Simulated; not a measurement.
# Sr2MoMgO6, PBE: a self-consistent calculation at fixed positions

Program: an electronic-structure code (development build), plane waves with its own PAW datasets. The cell matches entry 4001302 of the Crystallography Open Database, at 0.977 times its volume per atom.

## Input

Lengths are in Å, energies in eV and positions fractional. Keys for the starting density, mixing and convergence are left out.

```yaml
crystal:
  lattice:
    - [0.000367, 5.522315, 0.0]
    - [5.522851, 0.0, 0.0]
    - [2.759709, 2.760523, -3.928418]
  atoms:
    - { symbol: Sr, position: [0.2477, 0.7505, 0.5028] }
    - { symbol: Sr, position: [0.7523, 0.2495, 0.4972] }
    - { symbol: Mo, position: [0.0, 0.0, 0.0] }
    - { symbol: Mg, position: [0.5, 0.5, 0.0] }
    - { symbol: O, position: [0.25133, 0.23293, 0.51034] }
    - { symbol: O, position: [0.74867, 0.76707, 0.48966] }
    - { symbol: O, position: [0.20984, 0.26875, 0.009] }
    - { symbol: O, position: [0.79016, 0.73125, 0.991] }
    - { symbol: O, position: [0.27428, 0.78411, 0.98446] }
    - { symbol: O, position: [0.72572, 0.21589, 0.01554] }
kpoints:
  mp_grid: { grid: [4, 4, 5], shift: [0.0, 0.0, 0.0] }
magnetization:
  spin_polarized: false
scf:
  occupations: { method: fermi_dirac }
  lower_state_search: "off"
hamiltonian:
  pseudopotentials: { kind: paw }
  xc: pbe
basis:
  ecutwfc: 420
```

## Result

- Free energy: -17384.1256 eV per cell, -1738.4126 eV per atom (its zero depends on the PAW datasets)
- Energy extrapolated to zero smearing: -17384.1256 eV per cell
- Valence electrons: 80
- k-points at the start of the run: 42
- Spin: not polarised

Electrons near each atom are the smooth valence density's integral over a sphere (radii in Å: Sr 1.40, Mo 1.40, Mg 1.40, O 0.95). The spheres may overlap, only waves up to 11 Å⁻¹ are summed, and the values aren't ionic charges.

| Atom | Electrons |
|---|---|
| Sr 1 | 8.07 |
| Sr 2 | 8.07 |
| Mo 3 | 13.79 |
| Mg 4 | 10.16 |
| O 5 | 5.75 |
| O 6 | 5.75 |
| O 7 | 5.76 |
| O 8 | 5.76 |
| O 9 | 5.75 |
| O 10 | 5.75 |

Long-wave Fourier components of the smooth valence density, as the integral over the cell of the density times exp(-iG·r), in electrons:

| h k l | d, Å | Re | Im |
|---|---|---|---|
| 0 1 0 | 4.519 | 4.13 | 0.00 |
| 1 0 0 | 4.518 | 3.06 | 0.00 |
| 1 0 1 | 4.518 | 4.25 | 0.00 |
| 0 1 1 | 4.517 | 0.54 | 0.00 |
| 0 0 1 | 3.928 | 15.4 | 0.00 |
| 1 1 1 | 3.905 | 15.1 | 0.00 |
| 1 -1 0 | 3.905 | 14.7 | 0.00 |
| 1 1 0 | 2.770 | 13.1 | 0.00 |
| 1 -1 1 | 2.770 | 13.4 | 0.00 |
| 1 -1 -1 | 2.769 | 12.8 | 0.00 |
| 1 1 2 | 2.769 | 13.4 | 0.00 |
| 0 2 1 | 2.761 | 14.3 | 0.00 |
| 2 0 1 | 2.761 | 14.5 | 0.00 |
| 0 1 -1 | 2.367 | -0.09 | 0.00 |

This state isn't known to be the ground state.
